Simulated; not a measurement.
# CrCaF6, PBE +U: a self-consistent calculation at fixed positions

Program: an electronic-structure code (development build), plane waves with its own PAW datasets. The cell is strained, with displaced atoms. It was generated, and needn't be a real material.

## Input

Lengths are in Å, energies in eV and positions fractional. Keys for the starting density, mixing and convergence are left out.

```yaml
crystal:
  lattice:
    - [2.704239, 4.678439, 0.002373]
    - [-2.713595, 4.683841, 0.007592]
    - [-0.001496, -3.115673, 4.782487]
  atoms:
    - { symbol: Cr, position: [0.005689, 0.993477, 0.957577] }
    - { symbol: Ca, position: [0.485607, 0.538769, 0.48262] }
    - { symbol: F, position: [0.211467, 0.59647, 0.753477] }
    - { symbol: F, position: [0.942067, 0.21939, 0.799276] }
    - { symbol: F, position: [0.627412, 0.955482, 0.786934] }
    - { symbol: F, position: [0.782292, 0.349954, 0.205487] }
    - { symbol: F, position: [0.115966, 0.7985, 0.273284] }
    - { symbol: F, position: [0.377069, 0.095267, 0.265221] }
kpoints:
  mp_grid: { grid: [4, 4, 4], shift: [0.0, 0.5, 0.0] }
magnetization:
  spin_polarized: true
scf:
  occupations: { method: fermi_dirac }
hamiltonian:
  pseudopotentials: { kind: paw }
  xc: pbe
  hubbard:
    projectors: all-electron-ortho-atomic
    sites: [{ species: Cr, l: d, u_eff: 2.04 }]
basis:
  ecutwfc: 420
```

## Result

- Free energy: -10049.2027 eV per cell, -1256.1503 eV per atom (its zero depends on the PAW datasets)
- Energy extrapolated to zero smearing: -10049.1979 eV per cell
- Valence electrons: 66
- k-points at the start of the run: 32
- Spin: collinear
- Total spin moment of the cell: about 2.0 μB

Electrons near each atom are the smooth valence density's integral over a sphere (radii in Å: Cr 1.40, Ca 1.40, F 0.96). The spheres may overlap, only waves up to 11 Å⁻¹ are summed, and the values aren't ionic charges. The spin moments are the program's own, from other spheres that don't overlap.

| Atom | Electrons | Spin moment, μB |
|---|---|---|
| Cr 1 | 14.38 | 1.53 |
| Ca 2 | 8.60 | 0.00 |
| F 3 | 6.66 | 0.00 |
| F 4 | 6.75 | 0.01 |
| F 5 | 6.69 | 0.00 |
| F 6 | 6.67 | -0.02 |
| F 7 | 6.71 | -0.02 |
| F 8 | 6.65 | -0.01 |

Eigenvalues of the Hubbard occupation matrices (spin up; spin down):

- Cr 1 3d: 0.31 0.34 0.35 0.97 0.97; 0.14 0.15 0.19 0.27 0.28

Long-wave Fourier components of the smooth valence density, as its integral over the cell times exp(-iG·r), in electrons:

| h k l | d, Å | Re | Im |
|---|---|---|---|
| 0 0 1 | 4.786 | 7.24 | 1.76 |
| 0 1 0 | 4.465 | 9.50 | -1.27 |
| 1 0 0 | 4.453 | 8.21 | -2.89 |
| 1 1 -1 | 4.448 | 10.7 | -0.16 |
| 1 1 0 | 3.925 | 20.4 | 0.23 |
| 1 0 -1 | 3.925 | 20.4 | -0.33 |
| 0 1 -1 | 3.923 | 18.1 | -6.31 |
| 0 1 1 | 2.855 | 12.0 | -2.28 |
| 1 0 1 | 2.849 | 12.0 | 7.98 |
| 1 1 -2 | 2.845 | 11.8 | -6.62 |
| 1 -1 0 | 2.709 | -1.69 | 2.16 |
| 1 2 -1 | 2.707 | -1.95 | -4.44 |
| 2 1 -1 | 2.702 | 0.87 | -2.93 |
| 1 1 1 | 2.450 | -1.23 | -1.88 |

This state isn't known to be the ground state.
